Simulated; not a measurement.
# S8Pd2P2Na2, PBE: a self-consistent calculation at fixed positions

Program: an electronic-structure code (development build), plane waves with its own PAW datasets. The cell is strained, with displaced atoms. It was generated, and needn't be a real material.

## Input

Lengths are in Å, energies in eV and positions fractional. Keys for the starting density, mixing and convergence are left out.

```yaml
crystal:
  lattice:
    - [-0.217646, 7.394671, 0.160891]
    - [7.63113, -0.217646, 0.071843]
    - [3.646619, 3.453866, -6.111078]
  atoms:
    - { symbol: S, position: [0.295996, 0.485569, 0.713823] }
    - { symbol: S, position: [0.506043, 0.966891, 0.712087] }
    - { symbol: S, position: [0.029827, 0.807225, 0.697006] }
    - { symbol: S, position: [0.77539, 0.291376, 0.730447] }
    - { symbol: S, position: [0.224912, 0.717132, 0.263537] }
    - { symbol: S, position: [0.991439, 0.198109, 0.295913] }
    - { symbol: S, position: [0.514264, 0.00497, 0.283326] }
    - { symbol: S, position: [0.68259, 0.480355, 0.300759] }
    - { symbol: Pd, position: [0.989139, 0.499503, 0.03287] }
    - { symbol: Pd, position: [0.498288, 0.998794, 0.992328] }
    - { symbol: P, position: [0.250424, 0.745061, 0.498577] }
    - { symbol: P, position: [0.772528, 0.260038, 0.480721] }
    - { symbol: Na, position: [0.254523, 0.257629, 0.529891] }
    - { symbol: Na, position: [0.764511, 0.741301, 0.490297] }
kpoints:
  mp_grid: { grid: [3, 3, 3], shift: [0.5, 0.0, 0.0] }
magnetization:
  spin_polarized: false
scf:
  occupations: { method: fermi_dirac }
  lower_state_search: "off"
hamiltonian:
  pseudopotentials: { kind: paw }
  xc: pbe
basis:
  ecutwfc: 420
```

## Result

- Free energy: -25653.1552 eV per cell, -1832.3682 eV per atom (its zero depends on the PAW datasets)
- Energy extrapolated to zero smearing: -25653.1462 eV per cell
- Valence electrons: 112
- k-points at the start of the run: 14
- Spin: not polarised

Electrons near each atom are the smooth valence density's integral over a sphere (radii in Å: S 1.32, Pd 1.40, P 1.39, Na 1.40). The spheres may overlap, only waves up to 11 Å⁻¹ are summed, and the values aren't ionic charges.

| Atom | Electrons |
|---|---|
| S 1 | 5.32 |
| S 2 | 5.33 |
| S 3 | 5.45 |
| S 4 | 5.44 |
| S 5 | 5.52 |
| S 6 | 5.59 |
| S 7 | 5.39 |
| S 8 | 5.51 |
| Pd 9 | 17.28 |
| Pd 10 | 17.53 |
| P 11 | 5.48 |
| P 12 | 5.53 |
| Na 13 | 8.18 |
| Na 14 | 8.15 |

Long-wave Fourier components of the smooth valence density, as the integral over the cell of the density times exp(-iG·r), in electrons:

| h k l | d, Å | Re | Im |
|---|---|---|---|
| 0 1 0 | 6.560 | -0.14 | -0.10 |
| 1 0 0 | 6.474 | -1.11 | 0.61 |
| 0 1 1 | 6.439 | 2.18 | 3.67 |
| 1 0 1 | 6.228 | 1.83 | -3.34 |
| 0 0 1 | 6.222 | -0.76 | -1.89 |
| 1 -1 0 | 5.464 | -35.9 | -0.71 |
| 1 1 1 | 5.153 | -33.8 | -1.17 |
| 1 -1 -1 | 4.142 | -35.4 | -3.66 |
| 1 -1 1 | 4.070 | -35.7 | 3.63 |
| 1 1 0 | 4.059 | -31.8 | -1.08 |
| 1 1 2 | 3.884 | -33.8 | 6.09 |
| 0 2 1 | 3.810 | 35.8 | -3.18 |
| 2 0 1 | 3.690 | 38.6 | -2.93 |
| 1 0 -1 | 3.686 | -3.66 | 3.58 |

This state isn't known to be the ground state.
